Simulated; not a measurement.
# Lu4In4Ru4, LDA: a self-consistent calculation at fixed positions

Program: an electronic-structure code (development build), plane waves with its own PAW datasets. The cell is a known structure type with other elements put in, then strained and with its atoms displaced. It was generated, and needn't be a real material.

## Input

Lengths are in Å, energies in eV and positions fractional. Keys for the starting density, mixing and convergence are left out.

```yaml
crystal:
  lattice:
    - [6.653836, -0.148585, -0.034173]
    - [-0.088923, 4.10546, 0.056588]
    - [-0.04199, 0.116184, 8.344202]
  atoms:
    - { symbol: Lu, position: [0.035041, 0.258297, 0.837298] }
    - { symbol: Lu, position: [0.461165, 0.731024, 0.31067] }
    - { symbol: Lu, position: [0.511462, 0.263369, 0.705437] }
    - { symbol: Lu, position: [0.955431, 0.74628, 0.164791] }
    - { symbol: In, position: [0.140642, 0.285413, 0.454354] }
    - { symbol: In, position: [0.378315, 0.710485, 0.943824] }
    - { symbol: In, position: [0.659222, 0.21092, 0.06775] }
    - { symbol: In, position: [0.839767, 0.746736, 0.585018] }
    - { symbol: Ru, position: [0.76066, 0.231432, 0.361735] }
    - { symbol: Ru, position: [0.75607, 0.751782, 0.84219] }
    - { symbol: Ru, position: [0.266833, 0.274614, 0.129514] }
    - { symbol: Ru, position: [0.245225, 0.736638, 0.6592] }
kpoints:
  mp_grid: { grid: [3, 5, 2], shift: [0.0, 0.0, 0.5] }
magnetization:
  spin_polarized: false
scf:
  occupations: { method: fermi_dirac }
  lower_state_search: "off"
hamiltonian:
  pseudopotentials: { kind: paw }
  xc: lda
basis:
  ecutwfc: 420
```

## Result

- Free energy: -102835.7070 eV per cell, -8569.6422 eV per atom (its zero depends on the PAW datasets)
- Energy extrapolated to zero smearing: -102835.5882 eV per cell
- Valence electrons: 216
- k-points at the start of the run: 15
- Spin: not polarised

Electrons near each atom are the smooth valence density's integral over a sphere (radii in Å: Lu 1.40, In 1.40, Ru 1.40). The spheres may overlap, only waves up to 11 Å⁻¹ are summed, and the values aren't ionic charges.

| Atom | Electrons |
|---|---|
| Lu 1 | 23.13 |
| Lu 2 | 23.03 |
| Lu 3 | 23.13 |
| Lu 4 | 23.01 |
| In 5 | 11.74 |
| In 6 | 12.02 |
| In 7 | 11.90 |
| In 8 | 12.02 |
| Ru 9 | 15.27 |
| Ru 10 | 15.62 |
| Ru 11 | 15.38 |
| Ru 12 | 15.38 |

Long-wave Fourier components of the smooth valence density, as its integral over the cell times exp(-iG·r), in electrons:

| h k l | d, Å | Re | Im |
|---|---|---|---|
| 0 0 1 | 8.341 | 10.1 | 5.35 |
| 1 0 0 | 6.649 | -1.34 | 0.02 |
| 1 0 -1 | 5.223 | 7.41 | -0.45 |
| 1 0 1 | 5.176 | 13.0 | 0.94 |
| 0 0 2 | 4.171 | -37.1 | -0.76 |
| 0 1 0 | 4.101 | -9.31 | 0.33 |
| 0 1 1 | 3.721 | 20.1 | -2.99 |
| 0 1 -1 | 3.641 | -18.1 | 0.08 |
| 1 -1 0 | 3.561 | 6.07 | 10.0 |
| 1 0 -2 | 3.548 | 21.6 | 0.30 |
| 1 0 2 | 3.518 | -0.14 | -3.15 |
| 1 1 0 | 3.424 | -2.62 | 8.26 |
| 2 0 0 | 3.324 | 15.6 | 11.8 |
| 1 -1 -1 | 3.309 | 2.48 | -5.70 |

This state isn't known to be the ground state.
